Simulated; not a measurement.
# NiSnF6, r2SCAN: a self-consistent calculation at fixed positions

Program: an electronic-structure code (development build), plane waves with its own PAW datasets. The cell matches entry 1537436 of the Crystallography Open Database, at 1.025 times its volume per atom.

## Input

Lengths are in Å, energies in eV and positions fractional. Keys for the starting density, mixing and convergence are left out.

```yaml
crystal:
  lattice:
    - [2.5969539, 1.49934771, 4.62498739]
    - [-2.5969539, 1.49934771, 4.62498739]
    - [0.0, -2.99870549, 4.62498739]
  atoms:
    - { symbol: Ni, position: [0.5, 0.5, 0.5] }
    - { symbol: Sn, position: [0.0, 0.0, 0.0] }
    - { symbol: F, position: [0.421, 0.809, 0.019] }
    - { symbol: F, position: [0.019, 0.421, 0.809] }
    - { symbol: F, position: [0.809, 0.019, 0.421] }
    - { symbol: F, position: [0.579, 0.191, 0.981] }
    - { symbol: F, position: [0.981, 0.579, 0.191] }
    - { symbol: F, position: [0.191, 0.981, 0.579] }
kpoints:
  mp_grid: { grid: [4, 4, 4], shift: [0.0, 0.0, 0.0] }
magnetization:
  spin_polarized: true
scf:
  occupations: { method: cold, width: 0.027 }
hamiltonian:
  pseudopotentials: { kind: paw }
  xc: r2scan
basis:
  ecutwfc: 500
```

## Result

- Free energy: -16742.9681 eV per cell, -2092.8710 eV per atom (its zero depends on the PAW datasets)
- Energy extrapolated to zero smearing: -16742.9681 eV per cell
- Valence electrons: 74
- k-points at the start of the run: 14
- Spin: collinear
- Total spin moment of the cell: about 2.0 μB

Electrons near each atom are the smooth valence density's integral over a sphere (radii in Å: Ni 1.38, Sn 1.40, F 0.96). The spheres may overlap, only waves up to 11 Å⁻¹ are summed, and the values aren't ionic charges. The spin moments are the program's own, from other spheres that don't overlap.

| Atom | Electrons | Spin moment, μB |
|---|---|---|
| Ni 1 | 16.36 | 1.81 |
| Sn 2 | 12.82 | 0.00 |
| F 3 | 6.72 | 0.03 |
| F 4 | 6.72 | 0.03 |
| F 5 | 6.72 | 0.03 |
| F 6 | 6.72 | 0.03 |
| F 7 | 6.72 | 0.03 |
| F 8 | 6.72 | 0.03 |

Long-wave Fourier components of the smooth valence density, as its integral over the cell times exp(-iG·r), in electrons:

| h k l | d, Å | Re | Im |
|---|---|---|---|
| 1 1 1 | 4.625 | -4.69 | 0.00 |
| 0 0 1 | 4.279 | 0.98 | 0.00 |
| 0 1 0 | 4.279 | 0.98 | 0.00 |
| 1 0 0 | 4.279 | 0.98 | 0.00 |
| 0 1 1 | 3.774 | 19.7 | 0.00 |
| 1 0 1 | 3.774 | 19.7 | 0.00 |
| 1 1 0 | 3.774 | 19.7 | 0.00 |
| 1 1 2 | 2.747 | 23.7 | 0.00 |
| 1 2 1 | 2.747 | 23.7 | 0.00 |
| 2 1 1 | 2.747 | 23.7 | 0.00 |
| 0 1 -1 | 2.597 | 6.17 | 0.00 |
| 1 0 -1 | 2.597 | 6.17 | 0.00 |
| 1 -1 0 | 2.597 | 6.17 | 0.00 |
| 1 2 2 | 2.362 | -9.86 | 0.00 |

This state isn't known to be the ground state.
